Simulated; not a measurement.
# Sc3Au3, LDA: a self-consistent calculation at fixed positions

Program: an electronic-structure code (development build), plane waves with its own PAW datasets. The cell is a stack of two films. It was generated, and needn't be a real material.

## Input

Lengths are in Å, energies in eV and positions fractional. Keys for the starting density, mixing and convergence are left out.

```yaml
crystal:
  lattice:
    - [3.448221, 0.113278, 0.094493]
    - [0.113278, 3.305587, -0.002104]
    - [0.306112, -0.006816, 11.051939]
  atoms:
    - { symbol: Sc, position: [0.685728, 0.699704, 0.239823] }
    - { symbol: Au, position: [0.184478, 0.262914, 0.071864] }
    - { symbol: Au, position: [0.87539, 0.263452, 0.425189] }
    - { symbol: Au, position: [0.86193, 0.266657, 0.727383] }
    - { symbol: Sc, position: [0.374236, 0.718763, 0.575607] }
    - { symbol: Sc, position: [0.387484, 0.695015, 0.891204] }
kpoints:
  mp_grid: { grid: [5, 5, 2], shift: [0.0, 0.0, 0.0] }
magnetization:
  spin_polarized: false
scf:
  occupations: { method: gaussian, width: 0.0571 }
  lower_state_search: "off"
hamiltonian:
  pseudopotentials: { kind: paw }
  xc: lda
basis:
  ecutwfc: 420
```

## Result

- Free energy: -44865.4346 eV per cell, -7477.5724 eV per atom (its zero depends on the PAW datasets)
- Energy extrapolated to zero smearing: -44865.4293 eV per cell
- Valence electrons: 90
- k-points at the start of the run: 26
- Spin: not polarised

Electrons near each atom are the smooth valence density's integral over a sphere (radii in Å: Sc 1.40, Au 1.40). The spheres may overlap, only waves up to 11 Å⁻¹ are summed, and the values aren't ionic charges.

| Atom | Electrons |
|---|---|
| Sc 1 | 9.50 |
| Au 2 | 17.90 |
| Au 3 | 17.92 |
| Au 4 | 17.93 |
| Sc 5 | 9.56 |
| Sc 6 | 9.58 |

Long-wave Fourier components of the smooth valence density, as its integral over the cell times exp(-iG·r), in electrons:

| h k l | d, Å | Re | Im |
|---|---|---|---|
| 0 0 1 | 11.039 | -2.96 | 2.79 |
| 0 0 2 | 5.520 | 2.21 | -3.86 |
| 0 0 3 | 3.680 | 0.60 | -18.3 |
| 1 0 0 | 3.438 | 9.91 | 4.14 |
| 1 0 1 | 3.336 | -3.92 | -19.6 |
| 0 1 0 | 3.300 | -9.25 | -18.5 |
| 1 0 -1 | 3.233 | -5.03 | -17.3 |
| 0 1 -1 | 3.165 | -1.06 | 1.38 |
| 0 1 1 | 3.158 | 0.09 | 0.72 |
| 1 0 2 | 2.994 | -12.0 | -19.3 |
| 1 0 -2 | 2.849 | 10.4 | -18.7 |
| 0 1 -2 | 2.837 | 3.55 | -3.34 |
| 0 1 2 | 2.828 | -2.03 | -4.34 |
| 0 0 4 | 2.760 | 1.70 | 3.78 |

This state isn't known to be the ground state.
